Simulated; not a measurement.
# Pt4Ge4, PBE: a self-consistent calculation at fixed positions

Program: an electronic-structure code (development build), plane waves with its own PAW datasets. The cell is strained, with displaced atoms. It was generated, and needn't be a real material.

## Input

Lengths are in Å, energies in eV and positions fractional. Keys for the starting density, mixing and convergence are left out.

```yaml
crystal:
  lattice:
    - [6.111393, 0.148329, 0.276921]
    - [0.095886, 3.465324, -0.022693]
    - [0.294595, -0.037345, 6.225828]
  atoms:
    - { symbol: Pt, position: [0.995897, 0.24779, 0.198855] }
    - { symbol: Pt, position: [0.501278, 0.746963, 0.689188] }
    - { symbol: Pt, position: [0.499295, 0.266933, 0.309279] }
    - { symbol: Pt, position: [0.998263, 0.716857, 0.806938] }
    - { symbol: Ge, position: [0.195182, 0.238745, 0.600604] }
    - { symbol: Ge, position: [0.31761, 0.723278, 0.086572] }
    - { symbol: Ge, position: [0.697963, 0.228701, 0.902131] }
    - { symbol: Ge, position: [0.819064, 0.734093, 0.406119] }
kpoints:
  mp_grid: { grid: [3, 5, 3], shift: [0.5, 0.0, 0.0] }
magnetization:
  spin_polarized: false
scf:
  occupations: { method: fermi_dirac }
  lower_state_search: "off"
hamiltonian:
  pseudopotentials: { kind: paw }
  xc: pbe
basis:
  ecutwfc: 420
```

## Result

- Free energy: -67274.7056 eV per cell, -8409.3382 eV per atom (its zero depends on the PAW datasets)
- Energy extrapolated to zero smearing: -67274.6655 eV per cell
- Valence electrons: 128
- k-points at the start of the run: 23
- Spin: not polarised

Electrons near each atom are the smooth valence density's integral over a sphere (radii in Å: Pt 1.40, Ge 1.40). The spheres may overlap, only waves up to 11 Å⁻¹ are summed, and the values aren't ionic charges.

| Atom | Electrons |
|---|---|
| Pt 1 | 17.18 |
| Pt 2 | 17.18 |
| Pt 3 | 17.12 |
| Pt 4 | 17.23 |
| Ge 5 | 13.32 |
| Ge 6 | 13.12 |
| Ge 7 | 13.14 |
| Ge 8 | 13.35 |

Long-wave Fourier components of the smooth valence density, as its integral over the cell times exp(-iG·r), in electrons:

| h k l | d, Å | Re | Im |
|---|---|---|---|
| 0 0 1 | 6.205 | -0.70 | 0.92 |
| 1 0 0 | 6.085 | 0.30 | 0.66 |
| 1 0 1 | 4.562 | 6.20 | -0.04 |
| 1 0 -1 | 4.156 | 4.73 | 0.33 |
| 0 1 0 | 3.462 | -4.57 | -0.27 |
| 0 0 2 | 3.103 | -19.3 | 0.77 |
| 1 1 0 | 3.080 | -0.71 | 0.81 |
| 0 1 -1 | 3.044 | 19.0 | -0.88 |
| 2 0 0 | 3.042 | 16.2 | 3.39 |
| 0 1 1 | 3.003 | -19.3 | 1.46 |
| 1 -1 0 | 2.943 | -0.65 | 1.49 |
| 1 0 2 | 2.874 | -33.4 | 1.22 |
| 2 0 1 | 2.838 | 13.7 | -1.63 |
| 1 1 1 | 2.795 | 27.6 | -1.11 |

This state isn't known to be the ground state.
